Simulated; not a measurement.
# Al2LaK2, r2SCAN: a self-consistent calculation at fixed positions

Program: an electronic-structure code (development build), plane waves with its own PAW datasets. The cell is a known structure type with other elements put in, at an estimated volume. It was generated, and needn't be a real material.

## Input

Lengths are in Å, energies in eV and positions fractional. Keys for the starting density, mixing and convergence are left out.

```yaml
crystal:
  lattice:
    - [0.0, 4.873026, 0.0]
    - [4.873026, 0.0, 0.0]
    - [2.436513, 2.436513, -6.253073]
  atoms:
    - { symbol: Al, position: [0.75, 0.25, 0.5] }
    - { symbol: Al, position: [0.25, 0.75, 0.5] }
    - { symbol: La, position: [0.0, 0.0, 0.0] }
    - { symbol: K, position: [0.378, 0.378, 0.244] }
    - { symbol: K, position: [0.622, 0.622, 0.756] }
kpoints:
  mp_grid: { grid: [4, 4, 3], shift: [0.0, 0.0, 0.0] }
magnetization:
  spin_polarized: false
scf:
  occupations: { method: methfessel_paxton, width: 0.0292 }
  lower_state_search: "off"
hamiltonian:
  pseudopotentials: { kind: paw }
  xc: r2scan
basis:
  ecutwfc: 500
```

## Result

- Free energy: -10426.2803 eV per cell, -2085.2561 eV per atom (its zero depends on the PAW datasets)
- Energy extrapolated to zero smearing: -10426.2801 eV per cell
- Valence electrons: 35
- k-points at the start of the run: 17
- Spin: not polarised

Electrons near each atom are the smooth valence density's integral over a sphere (radii in Å: Al 1.40, La 1.40, K 1.40). The spheres may overlap, only waves up to 11 Å⁻¹ are summed, and the values aren't ionic charges.

| Atom | Electrons |
|---|---|
| Al 1 | 1.82 |
| Al 2 | 1.82 |
| La 3 | 8.08 |
| K 4 | 8.03 |
| K 5 | 8.03 |

Long-wave Fourier components of the smooth valence density, as its integral over the cell times exp(-iG·r), in electrons:

| h k l | d, Å | Re | Im |
|---|---|---|---|
| 0 0 1 | 6.253 | 4.56 | 0.00 |
| 0 1 0 | 4.540 | -2.90 | 0.00 |
| 0 1 1 | 4.540 | -2.90 | 0.00 |
| 1 0 0 | 4.540 | -2.90 | 0.00 |
| 1 0 1 | 4.540 | -2.90 | 0.00 |
| 1 1 1 | 3.446 | 14.2 | 0.00 |
| 1 -1 0 | 3.446 | 14.3 | 0.00 |
| 0 1 2 | 3.168 | 11.2 | 0.00 |
| 0 1 -1 | 3.168 | 11.2 | 0.00 |
| 1 0 2 | 3.168 | 11.2 | 0.00 |
| 1 0 -1 | 3.168 | 11.2 | 0.00 |
| 0 0 2 | 3.127 | -5.37 | 0.00 |
| 1 1 0 | 3.018 | 5.13 | 0.00 |
| 1 1 2 | 3.018 | 5.13 | 0.00 |

This state isn't known to be the ground state.
